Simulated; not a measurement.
# In4O8Cd2, PBE: a self-consistent calculation at fixed positions

Program: an electronic-structure code (development build), plane waves with its own PAW datasets. The cell matches entry 8104161 of the Crystallography Open Database, at 0.982 times its volume per atom.

## Input

Lengths are in Å, energies in eV and positions fractional. Keys for the starting density, mixing and convergence are left out.

```yaml
crystal:
  lattice:
    - [0.0, 4.555851, 4.555851]
    - [4.555851, 0.0, 4.555851]
    - [4.555851, 4.555851, 0.0]
  atoms:
    - { symbol: In, position: [0.625, 0.625, 0.625] }
    - { symbol: In, position: [0.125, 0.625, 0.625] }
    - { symbol: In, position: [0.625, 0.625, 0.125] }
    - { symbol: In, position: [0.625, 0.125, 0.625] }
    - { symbol: O, position: [0.865, 0.865, 0.865] }
    - { symbol: O, position: [0.845, 0.385, 0.385] }
    - { symbol: O, position: [0.865, 0.865, 0.405] }
    - { symbol: O, position: [0.385, 0.845, 0.385] }
    - { symbol: O, position: [0.405, 0.865, 0.865] }
    - { symbol: O, position: [0.385, 0.385, 0.385] }
    - { symbol: O, position: [0.865, 0.405, 0.865] }
    - { symbol: O, position: [0.385, 0.385, 0.845] }
    - { symbol: Cd, position: [0.0, 0.0, 0.0] }
    - { symbol: Cd, position: [0.25, 0.25, 0.25] }
kpoints:
  mp_grid: { grid: [4, 4, 4], shift: [0.0, 0.0, 0.0] }
magnetization:
  spin_polarized: false
scf:
  occupations: { method: fermi_dirac }
  lower_state_search: "off"
hamiltonian:
  pseudopotentials: { kind: paw }
  xc: pbe
basis:
  ecutwfc: 420
```

## Result

- Free energy: -43439.6210 eV per cell, -3102.8301 eV per atom (its zero depends on the PAW datasets)
- Energy extrapolated to zero smearing: -43439.6205 eV per cell
- Valence electrons: 140
- k-points at the start of the run: 8
- Spin: not polarised

Electrons near each atom are the smooth valence density's integral over a sphere (radii in Å: In 1.40, O 0.95, Cd 1.40). The spheres may overlap, only waves up to 11 Å⁻¹ are summed, and the values aren't ionic charges.

| Atom | Electrons |
|---|---|
| In 1 | 11.66 |
| In 2 | 11.66 |
| In 3 | 11.66 |
| In 4 | 11.66 |
| O 5 | 5.68 |
| O 6 | 5.68 |
| O 7 | 5.68 |
| O 8 | 5.68 |
| O 9 | 5.68 |
| O 10 | 5.68 |
| O 11 | 5.68 |
| O 12 | 5.68 |
| Cd 13 | 18.91 |
| Cd 14 | 18.91 |

Long-wave Fourier components of the smooth valence density, as its integral over the cell times exp(-iG·r), in electrons:

| h k l | d, Å | Re | Im |
|---|---|---|---|
| 0 0 1 | 5.261 | -0.54 | 0.54 |
| 0 1 0 | 5.261 | -0.54 | 0.54 |
| 1 0 0 | 5.261 | -0.54 | 0.54 |
| 1 1 1 | 5.261 | -0.54 | -0.54 |
| 0 1 -1 | 3.221 | 28.7 | 0.00 |
| 1 0 -1 | 3.221 | 28.7 | 0.00 |
| 1 1 2 | 3.221 | 28.7 | 0.00 |
| 1 2 1 | 3.221 | 28.7 | 0.00 |
| 1 -1 0 | 3.221 | 28.7 | 0.00 |
| 2 1 1 | 3.221 | 28.7 | 0.00 |
| 0 1 2 | 2.747 | 21.8 | 21.8 |
| 0 2 1 | 2.747 | 21.8 | 21.8 |
| 1 0 2 | 2.747 | 21.8 | 21.8 |
| 1 -1 1 | 2.747 | 21.8 | -21.8 |

This state isn't known to be the ground state.
